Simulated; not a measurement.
# GdCo2, PBE: a self-consistent calculation at fixed positions

Program: an electronic-structure code (development build), plane waves with its own PAW datasets. The cell is a known structure type with other elements put in, at an estimated volume. It was generated, and needn't be a real material.

## Input

Lengths are in Å, energies in eV and positions fractional. Keys for the starting density, mixing and convergence are left out.

```yaml
crystal:
  lattice:
    - [0.0, 2.85828865, 2.85828865]
    - [2.85828865, 0.0, 2.85828865]
    - [2.85828865, 2.85828865, 0.0]
  atoms:
    - { symbol: Gd, position: [0.0, 0.0, 0.0] }
    - { symbol: Co, position: [0.25, 0.25, 0.25] }
    - { symbol: Co, position: [0.75, 0.75, 0.75] }
kpoints:
  mp_grid: { grid: [5, 5, 5], shift: [0.0, 0.0, 0.0] }
magnetization:
  spin_polarized: true
scf:
  occupations: { method: fermi_dirac }
hamiltonian:
  pseudopotentials: { kind: paw }
  xc: pbe
basis:
  ecutwfc: 420
```

## Result

- Free energy: -19581.4702 eV per cell, -6527.1567 eV per atom (its zero depends on the PAW datasets)
- Energy extrapolated to zero smearing: -19581.3912 eV per cell
- Valence electrons: 52
- k-points at the start of the run: 10
- Spin: collinear
- Total spin moment of the cell: about 6.1 μB

Electrons near each atom are the smooth valence density's integral over a sphere (radii in Å: Gd 1.40, Co 1.39). The spheres may overlap, only waves up to 11 Å⁻¹ are summed, and the values aren't ionic charges. The spin moments are the program's own, from other spheres that don't overlap.

| Atom | Electrons | Spin moment, μB |
|---|---|---|
| Gd 1 | 16.51 | 6.80 |
| Co 2 | 16.87 | -0.49 |
| Co 3 | 16.87 | -0.49 |

Long-wave Fourier components of the smooth valence density, as its integral over the cell times exp(-iG·r), in electrons:

| h k l | d, Å | Re | Im |
|---|---|---|---|
| 0 1 0 | 3.300 | 11.3 | 0.00 |
| 1 0 0 | 3.300 | 11.3 | 0.00 |
| 0 0 1 | 3.300 | 11.3 | 0.00 |
| 1 1 1 | 3.300 | 11.3 | 0.00 |
| 0 1 1 | 2.858 | -14.6 | 0.00 |
| 1 0 1 | 2.858 | -14.6 | 0.00 |
| 1 1 0 | 2.858 | -14.6 | 0.00 |
| 1 -1 0 | 2.021 | 26.0 | 0.00 |
| 0 1 -1 | 2.021 | 26.0 | 0.00 |
| 1 0 -1 | 2.021 | 26.0 | 0.00 |
| 1 2 1 | 2.021 | 26.0 | 0.00 |
| 2 1 1 | 2.021 | 26.0 | 0.00 |
| 1 1 2 | 2.021 | 26.0 | 0.00 |
| 0 2 1 | 1.724 | 4.87 | 0.00 |

This state isn't known to be the ground state.
